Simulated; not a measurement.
# F2O2KTa, a composed functional: a self-consistent calculation at fixed positions

Program: an electronic-structure code (development build), plane waves with its own PAW datasets. The cell is a known structure type with other elements put in, at an estimated volume. It was generated, and needn't be a real material.

## Input

Lengths are in Å, energies in eV and positions fractional. Keys for the starting density, mixing and convergence are left out.

```yaml
crystal:
  lattice:
    - [1.27449, -3.893541, 0.0]
    - [0.0, 2.155361, -3.484024]
    - [5.310115, 3.893541, 0.0]
  atoms:
    - { symbol: F, position: [0.356, 0.644, 0.068] }
    - { symbol: F, position: [0.644, 0.356, 0.932] }
    - { symbol: O, position: [0.102, 0.898, 0.306] }
    - { symbol: O, position: [0.898, 0.102, 0.694] }
    - { symbol: K, position: [0.5, 0.5, 0.5] }
    - { symbol: Ta, position: [0.0, 0.0, 0.0] }
kpoints:
  mp_grid: { grid: [5, 5, 3], shift: [0.0, 0.0, 0.0] }
magnetization:
  spin_polarized: false
scf:
  occupations: { method: gaussian, width: 0.0122 }
  lower_state_search: "off"
hamiltonian:
  pseudopotentials: { kind: paw }
  xc: { exchange: r2scan, correlation: pbe }
basis:
  ecutwfc: 500
```

## Result

- Free energy: -14245.3584 eV per cell, -2374.2264 eV per atom (its zero depends on the PAW datasets)
- Energy extrapolated to zero smearing: -14245.3584 eV per cell
- Valence electrons: 48
- k-points at the start of the run: 24
- Spin: not polarised

Electrons near each atom are the smooth valence density's integral over a sphere (radii in Å: F 0.96, O 0.95, K 1.40, Ta 1.40). The spheres may overlap, only waves up to 11 Å⁻¹ are summed, and the values aren't ionic charges.

| Atom | Electrons |
|---|---|
| F 1 | 6.72 |
| F 2 | 6.72 |
| O 3 | 5.71 |
| O 4 | 5.71 |
| K 5 | 7.92 |
| Ta 6 | 11.16 |

Long-wave Fourier components of the smooth valence density, as its integral over the cell times exp(-iG·r), in electrons:

| h k l | d, Å | Re | Im |
|---|---|---|---|
| 0 0 1 | 6.145 | 10.7 | 0.00 |
| 1 0 0 | 3.484 | 2.41 | 0.00 |
| 1 -1 -1 | 3.484 | 2.41 | 0.00 |
| 0 1 0 | 3.484 | 2.41 | 0.00 |
| 1 0 -1 | 3.311 | 12.7 | 0.00 |
| 1 -1 0 | 3.311 | 12.7 | 0.00 |
| 0 1 1 | 3.311 | 12.7 | 0.00 |
| 0 0 2 | 3.073 | 11.6 | 0.00 |
| 1 0 1 | 2.811 | -5.98 | 0.00 |
| 1 -1 -2 | 2.811 | -5.98 | 0.00 |
| 0 1 -1 | 2.811 | -5.98 | 0.00 |
| 1 0 -2 | 2.557 | -5.26 | 0.00 |
| 1 -1 1 | 2.557 | -5.26 | 0.00 |
| 0 1 2 | 2.557 | -5.26 | 0.00 |

This state isn't known to be the ground state.
